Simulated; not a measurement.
# NaSn2P2, PBE: a self-consistent calculation at fixed positions

Program: an electronic-structure code (development build), plane waves with its own PAW datasets. The cell is a known structure type with other elements put in, then strained and with its atoms displaced. It was generated, and needn't be a real material.

## Input

Lengths are in Å, energies in eV and positions fractional. Keys for the starting density, mixing and convergence are left out.

```yaml
crystal:
  lattice:
    - [3.908471, 0.000434, -0.024642]
    - [-1.95386, 3.349804, 0.029792]
    - [-2.010663, 1.162752, 8.767583]
  atoms:
    - { symbol: Na, position: [0.976767, 0.016615, 0.979942] }
    - { symbol: Sn, position: [0.186394, 0.82995, 0.614731] }
    - { symbol: Sn, position: [0.812559, 0.188985, 0.370486] }
    - { symbol: P, position: [0.358874, 0.594911, 0.236466] }
    - { symbol: P, position: [0.592566, 0.314423, 0.75457] }
kpoints:
  mp_grid: { grid: [5, 5, 2], shift: [0.5, 0.0, 0.0] }
magnetization:
  spin_polarized: false
scf:
  occupations: { method: fermi_dirac, width: 0.0464 }
  lower_state_search: "off"
hamiltonian:
  pseudopotentials: { kind: paw }
  xc: pbe
basis:
  ecutwfc: 420
```

## Result

- Free energy: -15045.4867 eV per cell, -3009.0973 eV per atom (its zero depends on the PAW datasets)
- Energy extrapolated to zero smearing: -15045.4763 eV per cell
- Valence electrons: 47
- k-points at the start of the run: 26
- Spin: not polarised

Electrons near each atom are the smooth valence density's integral over a sphere (radii in Å: Na 1.40, Sn 1.40, P 1.39). The spheres may overlap, only waves up to 11 Å⁻¹ are summed, and the values aren't ionic charges.

| Atom | Electrons |
|---|---|
| Na 1 | 8.27 |
| Sn 2 | 12.50 |
| Sn 3 | 12.44 |
| P 4 | 4.63 |
| P 5 | 4.74 |

Long-wave Fourier components of the smooth valence density, as its integral over the cell times exp(-iG·r), in electrons:

| h k l | d, Å | Re | Im |
|---|---|---|---|
| 0 0 1 | 8.748 | -9.63 | 0.24 |
| 0 0 2 | 4.374 | 1.83 | 1.61 |
| 1 -1 -1 | 3.355 | 1.80 | 1.58 |
| 1 0 0 | 3.346 | 10.3 | 0.52 |
| 0 1 0 | 3.318 | 11.7 | -2.02 |
| 1 0 -1 | 3.274 | -6.41 | 1.17 |
| 1 -1 0 | 3.256 | -5.18 | 1.02 |
| 0 1 1 | 3.254 | -6.34 | 1.32 |
| 1 -1 -2 | 3.022 | 18.1 | -0.31 |
| 1 0 1 | 2.995 | 9.66 | 1.59 |
| 0 1 -1 | 2.971 | 8.67 | -2.83 |
| 0 0 3 | 2.916 | 15.9 | 3.81 |
| 1 0 -2 | 2.847 | 23.6 | -1.72 |
| 0 1 2 | 2.837 | 22.9 | 2.28 |

This state isn't known to be the ground state.
